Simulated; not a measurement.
# TmGa4, PBE: a self-consistent calculation at fixed positions

Program: an electronic-structure code (development build), plane waves with its own PAW datasets. The cell is a known structure type with other elements put in, then strained and with its atoms displaced. It was generated, and needn't be a real material.

## Input

Lengths are in Å, energies in eV and positions fractional. Keys for the starting density, mixing and convergence are left out.

```yaml
crystal:
  lattice:
    - [3.258932, 3.21414, 0.062763]
    - [3.16782, -3.122738, -0.05613]
    - [3.098597, -0.059571, -5.340616]
  atoms:
    - { symbol: Tm, position: [0.982855, 0.98289, 0.987] }
    - { symbol: Ga, position: [0.5978, 0.595175, 0.781505] }
    - { symbol: Ga, position: [0.340933, 0.407753, 0.257922] }
    - { symbol: Ga, position: [0.260715, 0.735557, 0.494791] }
    - { symbol: Ga, position: [0.736008, 0.244741, 0.50157] }
kpoints:
  mp_grid: { grid: [4, 5, 4], shift: [0.0, 0.0, 0.5] }
magnetization:
  spin_polarized: false
scf:
  occupations: { method: fermi_dirac }
  lower_state_search: "off"
hamiltonian:
  pseudopotentials: { kind: paw }
  xc: pbe
basis:
  ecutwfc: 420
```

## Result

- Free energy: -28045.1774 eV per cell, -5609.0355 eV per atom (its zero depends on the PAW datasets)
- Energy extrapolated to zero smearing: -28044.9873 eV per cell
- Valence electrons: 75
- k-points at the start of the run: 40
- Spin: not polarised

Electrons near each atom are the smooth valence density's integral over a sphere (radii in Å: Tm 1.40, Ga 1.40). The spheres may overlap, only waves up to 11 Å⁻¹ are summed, and the values aren't ionic charges.

| Atom | Electrons |
|---|---|
| Tm 1 | 20.72 |
| Ga 2 | 12.04 |
| Ga 3 | 12.16 |
| Ga 4 | 12.01 |
| Ga 5 | 11.99 |

Long-wave Fourier components of the smooth valence density, as its integral over the cell times exp(-iG·r), in electrons:

| h k l | d, Å | Re | Im |
|---|---|---|---|
| 0 0 1 | 5.341 | -1.27 | 1.16 |
| 1 0 0 | 4.271 | 2.29 | -0.85 |
| 1 0 1 | 4.140 | 2.92 | 2.37 |
| 0 1 1 | 4.123 | 6.16 | 5.26 |
| 0 1 0 | 4.089 | 0.04 | 2.08 |
| 1 1 1 | 3.212 | 15.6 | 4.33 |
| 1 -1 0 | 3.166 | 15.5 | 4.63 |
| 1 0 -1 | 2.870 | 28.4 | 4.08 |
| 0 1 2 | 2.796 | 25.9 | 0.67 |
| 1 1 0 | 2.779 | 35.0 | 5.03 |
| 1 -1 -1 | 2.770 | 29.8 | -3.12 |
| 0 1 -1 | 2.764 | 23.6 | 1.36 |
| 1 0 2 | 2.753 | 23.8 | 3.46 |
| 1 1 2 | 2.726 | 30.5 | 7.18 |

This state isn't known to be the ground state.
